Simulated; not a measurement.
# Cu2Te2, PBE: a self-consistent calculation at fixed positions

Program: an electronic-structure code (development build), plane waves with its own PAW datasets. The cell is a known structure type with other elements put in, at an estimated volume. It was generated, and needn't be a real material.

## Input

Lengths are in Å, energies in eV and positions fractional. Keys for the starting density, mixing and convergence are left out.

```yaml
crystal:
  lattice:
    - [5.71310942, 2.85655471, 2.85655471]
    - [2.85655471, 5.71310942, 2.85655471]
    - [2.85655471, 2.85655471, 5.71310942]
  atoms:
    - { symbol: Cu, position: [0.0, 0.0, 0.0], spin: 1.0 }
    - { symbol: Cu, position: [0.5, 0.5, 0.5], spin: 1.0 }
    - { symbol: Te, position: [0.25, 0.25, 0.25] }
    - { symbol: Te, position: [0.75, 0.75, 0.75] }
kpoints:
  mp_grid: { grid: [5, 5, 5], shift: [0.5, 0.5, 0.5] }
magnetization:
  spin_polarized: true
scf:
  occupations: { method: fermi_dirac, width: 0.0147 }
hamiltonian:
  pseudopotentials: { kind: paw }
  xc: pbe
basis:
  ecutwfc: 420
```

## Result

- Free energy: -27209.9019 eV per cell, -6802.4755 eV per atom (its zero depends on the PAW datasets)
- Energy extrapolated to zero smearing: -27209.9003 eV per cell
- Valence electrons: 70
- k-points at the start of the run: 19
- Spin: collinear
- Total spin moment of the cell: about -0.3 μB

Electrons near each atom are the smooth valence density's integral over a sphere (radii in Å: Cu 1.40, Te 1.40). The spheres may overlap, only waves up to 11 Å⁻¹ are summed, and the values aren't ionic charges. The spin moments are the program's own, from other spheres that don't overlap.

| Atom | Electrons | Spin moment, μB |
|---|---|---|
| Cu 1 | 18.27 | -0.05 |
| Cu 2 | 18.27 | -0.05 |
| Te 3 | 13.93 | -0.07 |
| Te 4 | 13.93 | -0.07 |

Long-wave Fourier components of the smooth valence density, as the integral over the cell of the density times exp(-iG·r), in electrons:

| h k l | d, Å | Re | Im |
|---|---|---|---|
| 0 1 1 | 3.299 | 10.0 | 0.00 |
| 1 0 1 | 3.299 | 10.0 | 0.00 |
| 1 1 0 | 3.299 | 10.0 | 0.00 |
| 2 2 2 | 3.299 | 10.0 | 0.00 |
| 1 1 2 | 2.857 | 46.2 | 0.00 |
| 1 2 1 | 2.857 | 46.2 | 0.00 |
| 2 1 1 | 2.857 | 46.2 | 0.00 |
| 0 1 -1 | 2.020 | 35.1 | 0.00 |
| 1 0 -1 | 2.020 | 35.1 | 0.00 |
| 1 -1 0 | 2.020 | 35.1 | 0.00 |
| 2 3 3 | 2.020 | 35.1 | 0.00 |
| 3 2 3 | 2.020 | 35.1 | 0.00 |
| 3 3 2 | 2.020 | 35.1 | 0.00 |
| 2 3 1 | 1.723 | 10.4 | 0.00 |

This state isn't known to be the ground state.
